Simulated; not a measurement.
# In2CdTe4, PBE: a self-consistent calculation at fixed positions

Program: an electronic-structure code (development build), plane waves with its own PAW datasets. The cell is a known structure type with other elements put in, then strained and with its atoms displaced. It was generated, and needn't be a real material.

## Input

Lengths are in Å, energies in eV and positions fractional. Keys for the starting density, mixing and convergence are left out.

```yaml
crystal:
  lattice:
    - [-0.00301, 6.092417, 0.032898]
    - [6.136252, -0.00301, 0.035774]
    - [3.030853, 3.011811, -6.110839]
  atoms:
    - { symbol: In, position: [0.761673, 0.259171, 0.495355] }
    - { symbol: Cd, position: [0.99926, 0.996656, 0.001945] }
    - { symbol: Te, position: [0.367067, 0.414178, 0.715774] }
    - { symbol: Te, position: [0.594418, 0.086394, 0.271684] }
    - { symbol: Te, position: [0.907524, 0.874322, 0.722984] }
    - { symbol: Te, position: [0.142829, 0.648187, 0.261492] }
    - { symbol: In, position: [0.498797, 0.501131, 0.995688] }
kpoints:
  mp_grid: { grid: [4, 3, 3], shift: [0.5, 0.0, 0.5] }
magnetization:
  spin_polarized: false
scf:
  occupations: { method: fermi_dirac }
  lower_state_search: "off"
hamiltonian:
  pseudopotentials: { kind: paw }
  xc: pbe
basis:
  ecutwfc: 420
```

## Result

- Free energy: -47372.0916 eV per cell, -6767.4417 eV per atom (its zero depends on the PAW datasets)
- Energy extrapolated to zero smearing: -47372.0915 eV per cell
- Valence electrons: 110
- k-points at the start of the run: 18
- Spin: not polarised

Electrons near each atom are the smooth valence density's integral over a sphere (radii in Å: In 1.40, Cd 1.40, Te 1.40). The spheres may overlap, only waves up to 11 Å⁻¹ are summed, and the values aren't ionic charges.

| Atom | Electrons |
|---|---|
| In 1 | 11.55 |
| Cd 2 | 18.87 |
| Te 3 | 14.18 |
| Te 4 | 14.18 |
| Te 5 | 14.20 |
| Te 6 | 14.21 |
| In 7 | 11.51 |

Long-wave Fourier components of the smooth valence density, as its integral over the cell times exp(-iG·r), in electrons:

| h k l | d, Å | Re | Im |
|---|---|---|---|
| 0 0 1 | 6.145 | 9.73 | -0.58 |
| 0 1 0 | 5.516 | 7.57 | -3.76 |
| 1 0 0 | 5.482 | 6.99 | 5.07 |
| 0 1 1 | 5.464 | 8.14 | 5.29 |
| 1 0 1 | 5.435 | 6.67 | -5.59 |
| 1 -1 0 | 4.325 | 15.4 | 1.25 |
| 1 1 1 | 4.321 | 15.0 | 1.25 |
| 1 1 0 | 3.561 | 34.5 | 40.6 |
| 1 -1 1 | 3.538 | 29.5 | 41.4 |
| 1 -1 -1 | 3.536 | 30.9 | -42.5 |
| 1 1 2 | 3.508 | 33.3 | -41.4 |
| 0 1 -1 | 3.425 | 5.92 | 13.1 |
| 1 0 -1 | 3.416 | 6.55 | -11.1 |
| 0 1 2 | 3.389 | 5.49 | -11.0 |

This state isn't known to be the ground state.
